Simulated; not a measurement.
# Co2Al4O8, PBEsol: a self-consistent calculation at fixed positions

Program: an electronic-structure code (development build), plane waves with its own PAW datasets. The cell is a known structure type with other elements put in, at an estimated volume. It was generated, and needn't be a real material.

## Input

Lengths are in Å, energies in eV and positions fractional. Keys for the starting density, mixing and convergence are left out.

```yaml
crystal:
  lattice:
    - [0.0, 3.925423, 3.925423]
    - [3.925423, 0.0, 3.925423]
    - [3.925423, 3.925423, 0.0]
  atoms:
    - { symbol: Co, position: [0.125, 0.125, 0.125] }
    - { symbol: Co, position: [0.875, 0.875, 0.875] }
    - { symbol: Al, position: [0.5, 0.5, 0.5] }
    - { symbol: Al, position: [0.0, 0.5, 0.5] }
    - { symbol: Al, position: [0.5, 0.5, 0.0] }
    - { symbol: Al, position: [0.5, 0.0, 0.5] }
    - { symbol: O, position: [0.26446, 0.26446, 0.26446] }
    - { symbol: O, position: [0.29338, 0.73554, 0.73554] }
    - { symbol: O, position: [0.26446, 0.26446, 0.70662] }
    - { symbol: O, position: [0.73554, 0.29338, 0.73554] }
    - { symbol: O, position: [0.70662, 0.26446, 0.26446] }
    - { symbol: O, position: [0.73554, 0.73554, 0.73554] }
    - { symbol: O, position: [0.26446, 0.70662, 0.26446] }
    - { symbol: O, position: [0.73554, 0.73554, 0.29338] }
kpoints:
  mp_grid: { grid: [4, 4, 4], shift: [0.0, 0.0, 0.0] }
magnetization:
  spin_polarized: false
scf:
  occupations: { method: cold, width: 0.1009 }
  lower_state_search: "off"
hamiltonian:
  pseudopotentials: { kind: paw }
  xc: pbesol
basis:
  ecutwfc: 420
```

## Result

- Free energy: -16780.5661 eV per cell, -1198.6119 eV per atom (its zero depends on the PAW datasets)
- Energy extrapolated to zero smearing: -16780.5591 eV per cell
- Valence electrons: 94
- k-points at the start of the run: 8
- Spin: not polarised

Electrons near each atom are the smooth valence density's integral over a sphere (radii in Å: Co 1.39, Al 1.40, O 0.95). The spheres may overlap, only waves up to 11 Å⁻¹ are summed, and the values aren't ionic charges.

| Atom | Electrons |
|---|---|
| Co 1 | 17.31 |
| Co 2 | 17.31 |
| Al 3 | 4.62 |
| Al 4 | 4.62 |
| Al 5 | 4.62 |
| Al 6 | 4.62 |
| O 7 | 5.91 |
| O 8 | 5.91 |
| O 9 | 5.91 |
| O 10 | 5.91 |
| O 11 | 5.91 |
| O 12 | 5.91 |
| O 13 | 5.91 |
| O 14 | 5.91 |

Long-wave Fourier components of the smooth valence density, as its integral over the cell times exp(-iG·r), in electrons:

| h k l | d, Å | Re | Im |
|---|---|---|---|
| 0 1 0 | 4.533 | 12.1 | 0.00 |
| 1 0 0 | 4.533 | 12.1 | 0.00 |
| 0 0 1 | 4.533 | 12.1 | 0.00 |
| 1 1 1 | 4.533 | -12.1 | 0.00 |
| 1 -1 0 | 2.776 | 25.2 | 0.00 |
| 0 1 -1 | 2.776 | 25.2 | 0.00 |
| 1 0 -1 | 2.776 | 25.2 | 0.00 |
| 1 1 2 | 2.776 | -25.2 | 0.00 |
| 1 2 1 | 2.776 | -25.2 | 0.00 |
| 2 1 1 | 2.776 | -25.2 | 0.00 |
| 0 1 2 | 2.367 | -14.2 | 0.00 |
| 0 2 1 | 2.367 | -14.2 | 0.00 |
| 1 0 2 | 2.367 | -14.2 | 0.00 |
| 1 1 -1 | 2.367 | 14.2 | 0.00 |

This state isn't known to be the ground state.
